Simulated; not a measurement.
# MnInNi2, r2SCAN: a self-consistent calculation at fixed positions

Program: an electronic-structure code (development build), plane waves with its own PAW datasets. The cell is strained, with displaced atoms. It was generated, and needn't be a real material.

## Input

Lengths are in Å, energies in eV and positions fractional. Keys for the starting density, mixing and convergence are left out.

```yaml
crystal:
  lattice:
    - [-0.017538, 2.894349, 2.960965]
    - [2.90587, -0.027617, 2.971044]
    - [2.948158, 2.946716, -0.069905]
  atoms:
    - { symbol: Mn, position: [0.498015, 0.489828, 0.515169] }
    - { symbol: In, position: [0.033452, 0.005538, 0.981645] }
    - { symbol: Ni, position: [0.27554, 0.273499, 0.227627] }
    - { symbol: Ni, position: [0.728596, 0.819323, 0.762473] }
kpoints:
  mp_grid: { grid: [5, 5, 5], shift: [0.0, 0.5, 0.5] }
magnetization:
  spin_polarized: false
scf:
  occupations: { method: fermi_dirac, width: 0.0804 }
  lower_state_search: "off"
hamiltonian:
  pseudopotentials: { kind: paw }
  xc: r2scan
basis:
  ecutwfc: 500
```

## Result

- Free energy: -21204.4904 eV per cell, -5301.1226 eV per atom (its zero depends on the PAW datasets)
- Energy extrapolated to zero smearing: -21204.3930 eV per cell
- Valence electrons: 64
- k-points at the start of the run: 63
- Spin: not polarised

Electrons near each atom are the smooth valence density's integral over a sphere (radii in Å: Mn 1.40, In 1.40, Ni 1.38). The spheres may overlap, only waves up to 11 Å⁻¹ are summed, and the values aren't ionic charges.

| Atom | Electrons |
|---|---|
| Mn 1 | 14.67 |
| In 2 | 11.98 |
| Ni 3 | 17.93 |
| Ni 4 | 18.01 |

Long-wave Fourier components of the smooth valence density, as its integral over the cell times exp(-iG·r), in electrons:

| h k l | d, Å | Re | Im |
|---|---|---|---|
| 0 0 1 | 3.477 | 0.41 | 2.17 |
| 0 1 0 | 3.411 | 1.21 | -2.21 |
| 1 0 0 | 3.396 | -7.23 | -1.84 |
| 1 1 1 | 3.370 | -5.80 | -0.05 |
| 1 1 0 | 3.000 | -8.33 | 7.20 |
| 0 1 1 | 2.935 | -7.61 | 7.05 |
| 1 0 1 | 2.933 | -9.38 | -2.06 |
| 0 1 -1 | 2.126 | 33.8 | -6.50 |
| 1 0 -1 | 2.119 | 33.9 | -1.72 |
| 1 1 2 | 2.083 | 33.3 | -6.04 |
| 1 2 1 | 2.077 | 30.3 | -11.7 |
| 2 1 1 | 2.070 | 33.0 | -7.78 |
| 1 -1 0 | 2.067 | 32.4 | 4.42 |
| 1 1 -1 | 1.827 | -4.84 | -1.92 |

This state isn't known to be the ground state.
